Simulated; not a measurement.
# Ga11Co4, PBE: a self-consistent calculation at fixed positions

Program: an electronic-structure code (development build), plane waves with its own PAW datasets. The cell is a crystal's, with a point defect. It was generated, and needn't be a real material.

## Input

Lengths are in Å, energies in eV and positions fractional. Keys for the starting density, mixing and convergence are left out.

```yaml
crystal:
  lattice:
    - [6.027694, -0.101893, 0.026387]
    - [-0.101893, 6.425819, 0.119348]
    - [0.027225, 0.123141, 6.444825]
  atoms:
    - { symbol: Ga, position: [0.115378, 0.123483, 0.253026] }
    - { symbol: Ga, position: [0.300697, 0.657279, 0.762144] }
    - { symbol: Ga, position: [0.847893, 0.831658, 0.261863] }
    - { symbol: Ga, position: [0.653874, 0.357912, 0.752575] }
    - { symbol: Ga, position: [0.624212, 0.318657, 0.219991] }
    - { symbol: Ga, position: [0.829555, 0.825415, 0.696485] }
    - { symbol: Ga, position: [0.319896, 0.657102, 0.214112] }
    - { symbol: Ga, position: [0.142222, 0.152171, 0.728971] }
    - { symbol: Ga, position: [0.008332, 0.49653, 0.012995] }
    - { symbol: Ga, position: [0.004019, 0.494565, 0.510983] }
    - { symbol: Ga, position: [0.520128, 0.034417, 0.472221] }
    - { symbol: Co, position: [0.377157, 0.320323, 0.960337] }
    - { symbol: Co, position: [0.160669, 0.834271, 0.509406] }
    - { symbol: Co, position: [0.698793, 0.689887, 0.999542] }
    - { symbol: Co, position: [0.854922, 0.162112, 0.532119] }
kpoints:
  mp_grid: { grid: [3, 3, 3], shift: [0.0, 0.5, 0.0] }
magnetization:
  spin_polarized: false
scf:
  occupations: { method: fermi_dirac }
  lower_state_search: "off"
hamiltonian:
  pseudopotentials: { kind: paw }
  xc: pbe
basis:
  ecutwfc: 420
```

## Result

- Free energy: -62117.0404 eV per cell, -4141.1360 eV per atom (its zero depends on the PAW datasets)
- Energy extrapolated to zero smearing: -62116.9005 eV per cell
- Valence electrons: 211
- k-points at the start of the run: 14
- Spin: not polarised

Electrons near each atom are the smooth valence density's integral over a sphere (radii in Å: Ga 1.40, Co 1.39). The spheres may overlap, only waves up to 11 Å⁻¹ are summed, and the values aren't ionic charges.

| Atom | Electrons |
|---|---|
| Ga 1 | 12.08 |
| Ga 2 | 12.24 |
| Ga 3 | 12.32 |
| Ga 4 | 12.32 |
| Ga 5 | 12.10 |
| Ga 6 | 12.34 |
| Ga 7 | 11.96 |
| Ga 8 | 12.29 |
| Ga 9 | 12.22 |
| Ga 10 | 12.23 |
| Ga 11 | 12.23 |
| Co 12 | 17.04 |
| Co 13 | 17.28 |
| Co 14 | 16.93 |
| Co 15 | 17.41 |

Long-wave Fourier components of the smooth valence density, as its integral over the cell times exp(-iG·r), in electrons:

| h k l | d, Å | Re | Im |
|---|---|---|---|
| 0 0 1 | 6.441 | -12.3 | 5.69 |
| 0 1 0 | 6.420 | -7.16 | 0.08 |
| 1 0 0 | 6.025 | 18.3 | 2.77 |
| 0 1 1 | 4.636 | -38.3 | -4.96 |
| 1 -1 0 | 4.468 | 8.21 | -7.78 |
| 0 1 -1 | 4.463 | -47.3 | 6.81 |
| 1 0 1 | 4.421 | -25.7 | 0.73 |
| 1 0 -1 | 4.379 | -28.5 | -1.58 |
| 1 1 0 | 4.323 | 10.5 | 12.0 |
| 1 -1 -1 | 3.705 | 40.7 | -6.87 |
| 1 1 1 | 3.644 | -24.3 | 1.73 |
| 1 -1 1 | 3.638 | 38.7 | -1.77 |
| 1 1 -1 | 3.537 | -26.8 | 0.69 |
| 0 0 2 | 3.221 | 6.04 | -12.4 |

This state isn't known to be the ground state.
